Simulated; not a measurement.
# Be2, r2SCAN: a self-consistent calculation at fixed positions

Program: an electronic-structure code (development build), plane waves with its own PAW datasets. The cell matches entry 9012007 of the Crystallography Open Database, at 1.044 times its volume per atom.

## Input

Lengths are in Å, energies in eV and positions fractional. Keys for the starting density, mixing and convergence are left out.

```yaml
crystal:
  lattice:
    - [2.31870628, 0.0, 0.0]
    - [-1.15935314, 2.00805766, 0.0]
    - [0.0, 0.0, 3.635798]
  atoms:
    - { symbol: Be, position: [0.33333, 0.66667, 0.25] }
    - { symbol: Be, position: [0.66666, 0.33333, 0.75] }
kpoints:
  mp_grid: { grid: [9, 9, 5], shift: [0.0, 0.0, 0.0] }
magnetization:
  spin_polarized: false
scf:
  occupations: { method: methfessel_paxton, width: 0.1071 }
  lower_state_search: "off"
hamiltonian:
  pseudopotentials: { kind: paw }
  xc: r2scan
basis:
  ecutwfc: 500
```

## Result

- Free energy: -186.6576 eV per cell, -93.3288 eV per atom (its zero depends on the PAW datasets)
- Energy extrapolated to zero smearing: -186.6575 eV per cell
- Valence electrons: 4
- k-points at the start of the run: 36
- Spin: not polarised

Electrons near each atom are the smooth valence density's integral over a sphere (radii in Å: Be 1.31). The spheres may overlap, only waves up to 11 Å⁻¹ are summed, and the values aren't ionic charges.

| Atom | Electrons |
|---|---|
| Be 1 | 2.24 |
| Be 2 | 2.24 |

Long-wave Fourier components of the smooth valence density, as its integral over the cell times exp(-iG·r), in electrons:

| h k l | d, Å | Re | Im |
|---|---|---|---|
| 0 1 0 | 2.008 | -0.07 | 0.00 |
| 1 0 0 | 2.008 | -0.07 | 0.00 |
| 1 -1 0 | 2.008 | -0.07 | 0.00 |
| 0 0 2 | 1.818 | 0.08 | 0.00 |
| 0 1 1 | 1.758 | -0.10 | 0.00 |
| 0 1 -1 | 1.758 | 0.10 | 0.00 |
| 1 0 1 | 1.758 | 0.10 | 0.00 |
| 1 0 -1 | 1.758 | -0.10 | 0.00 |
| 1 -1 1 | 1.758 | -0.10 | 0.00 |
| 1 -1 -1 | 1.758 | 0.10 | 0.00 |
| 0 1 2 | 1.348 | -0.04 | 0.00 |
| 0 1 -2 | 1.348 | -0.04 | 0.00 |
| 1 0 2 | 1.348 | -0.04 | 0.00 |
| 1 0 -2 | 1.348 | -0.04 | 0.00 |

This state isn't known to be the ground state.
